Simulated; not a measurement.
# Th2Cl8, r2SCAN with spin-orbit coupling: a self-consistent calculation at fixed positions

Program: an electronic-structure code (development build), plane waves with its own PAW datasets. The cell is strained, with displaced atoms. It was generated, and needn't be a real material.

## Input

Lengths are in Å, energies in eV and positions fractional. Keys for the starting density, mixing and convergence are left out.

```yaml
crystal:
  lattice:
    - [-4.221438, 4.482499, 3.727147]
    - [4.270789, -4.484149, 3.785018]
    - [4.094469, 4.35718, -3.729019]
  atoms:
    - { symbol: Th, position: [0.156943, 0.89605, 0.269318] }
    - { symbol: Th, position: [0.875732, 0.12853, 0.730406] }
    - { symbol: Cl, position: [0.352156, 0.812416, 0.562798] }
    - { symbol: Cl, position: [0.786784, 0.730204, 0.420242] }
    - { symbol: Cl, position: [0.726132, 0.779996, 0.923733] }
    - { symbol: Cl, position: [0.785461, 0.353133, 0.025579] }
    - { symbol: Cl, position: [0.657205, 0.226524, 0.485466] }
    - { symbol: Cl, position: [0.201182, 0.640416, 0.911794] }
    - { symbol: Cl, position: [0.272612, 0.210252, 0.087139] }
    - { symbol: Cl, position: [0.203468, 0.239711, 0.572713] }
kpoints:
  mp_grid: { grid: [3, 3, 3], shift: [0.5, 0.0, 0.0] }
magnetization:
  noncollinear: true
  spin_orbit: true
scf:
  occupations: { method: methfessel_paxton, width: 0.0145 }
hamiltonian:
  pseudopotentials: { kind: paw_fr }
  xc: r2scan
basis:
  ecutwfc: 500
```

## Result

- Free energy: -35116.0576 eV per cell, -3511.6058 eV per atom (its zero depends on the PAW datasets)
- Energy extrapolated to zero smearing: -35116.0576 eV per cell
- Valence electrons: 80
- k-points at the start of the run: 14
- Spin: spinor wavefunctions, with every site's spin moment under 0.01 μB

Electrons near each atom are the smooth valence density's integral over a sphere (radii in Å: Th 1.40, Cl 1.28). The spheres may overlap, only waves up to 11 Å⁻¹ are summed, and the values aren't ionic charges.

| Atom | Electrons |
|---|---|
| Th 1 | 8.41 |
| Th 2 | 8.44 |
| Cl 3 | 6.28 |
| Cl 4 | 6.27 |
| Cl 5 | 6.20 |
| Cl 6 | 6.28 |
| Cl 7 | 6.33 |
| Cl 8 | 6.26 |
| Cl 9 | 6.24 |
| Cl 10 | 6.37 |

Long-wave Fourier components of the smooth valence density, as its integral over the cell times exp(-iG·r), in electrons:

| h k l | d, Å | Re | Im |
|---|---|---|---|
| 1 -1 0 | 6.165 | -0.30 | -2.29 |
| 0 0 1 | 5.986 | -2.56 | 3.35 |
| 0 1 -1 | 5.724 | -13.3 | 1.69 |
| 1 0 0 | 5.723 | 8.00 | -0.56 |
| 0 1 0 | 5.625 | 10.1 | -1.31 |
| 1 0 -1 | 5.552 | 10.5 | -0.35 |
| 1 -1 1 | 4.418 | -17.8 | -2.40 |
| 1 -1 -1 | 4.181 | 17.4 | 4.07 |
| 1 1 -1 | 3.756 | -0.16 | -0.89 |
| 1 -2 1 | 3.509 | 3.04 | 0.06 |
| 2 -1 0 | 3.490 | 0.48 | 1.46 |
| 1 0 1 | 3.442 | -0.66 | 1.18 |
| 0 1 -2 | 3.425 | 7.91 | 1.26 |
| 1 -2 0 | 3.424 | 3.27 | -0.24 |

This state isn't known to be the ground state.
